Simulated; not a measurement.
# Zr2Au4, PBE: a self-consistent calculation at fixed positions

Program: an electronic-structure code (development build), plane waves with its own PAW datasets. The cell is a known structure type with other elements put in, at an estimated volume. It was generated, and needn't be a real material.

## Input

Lengths are in Å, energies in eV and positions fractional. Keys for the starting density, mixing and convergence are left out.

```yaml
crystal:
  lattice:
    - [0.0, 3.952272, 3.952272]
    - [3.952272, 0.0, 3.952272]
    - [3.952272, 3.952272, 0.0]
  atoms:
    - { symbol: Zr, position: [0.0, 0.0, 0.0] }
    - { symbol: Zr, position: [0.25, 0.25, 0.25] }
    - { symbol: Au, position: [0.625, 0.625, 0.625] }
    - { symbol: Au, position: [0.125, 0.625, 0.625] }
    - { symbol: Au, position: [0.625, 0.625, 0.125] }
    - { symbol: Au, position: [0.625, 0.125, 0.625] }
kpoints:
  mp_grid: { grid: [4, 4, 4], shift: [0.0, 0.0, 0.0] }
magnetization:
  spin_polarized: false
scf:
  occupations: { method: fermi_dirac, width: 0.0175 }
  lower_state_search: "off"
hamiltonian:
  pseudopotentials: { kind: paw }
  xc: pbe
basis:
  ecutwfc: 420
```

## Result

- Free energy: -60965.7445 eV per cell, -10160.9574 eV per atom (its zero depends on the PAW datasets)
- Energy extrapolated to zero smearing: -60965.7356 eV per cell
- Valence electrons: 100
- k-points at the start of the run: 8
- Spin: not polarised

Electrons near each atom are the smooth valence density's integral over a sphere (radii in Å: Zr 1.40, Au 1.40). The spheres may overlap, only waves up to 11 Å⁻¹ are summed, and the values aren't ionic charges.

| Atom | Electrons |
|---|---|
| Zr 1 | 9.75 |
| Zr 2 | 9.75 |
| Au 3 | 17.89 |
| Au 4 | 17.89 |
| Au 5 | 17.89 |
| Au 6 | 17.89 |

Long-wave Fourier components of the smooth valence density, as its integral over the cell times exp(-iG·r), in electrons:

| h k l | d, Å | Re | Im |
|---|---|---|---|
| 0 0 1 | 4.564 | -13.1 | 13.1 |
| 0 1 0 | 4.564 | -13.1 | 13.1 |
| 1 0 0 | 4.564 | -13.1 | 13.1 |
| 1 1 1 | 4.564 | -13.1 | -13.1 |
| 1 2 1 | 2.795 | 10.6 | 0.00 |
| 2 1 1 | 2.795 | 10.6 | 0.00 |
| 0 1 -1 | 2.795 | 10.6 | 0.00 |
| 1 0 -1 | 2.795 | 10.6 | 0.00 |
| 1 1 2 | 2.795 | 10.6 | 0.00 |
| 1 -1 0 | 2.795 | 10.6 | 0.00 |
| 0 1 2 | 2.383 | 17.2 | 17.2 |
| 0 2 1 | 2.383 | 17.2 | 17.2 |
| 1 0 2 | 2.383 | 17.2 | 17.2 |
| 1 1 -1 | 2.383 | 17.2 | -17.2 |

This state isn't known to be the ground state.
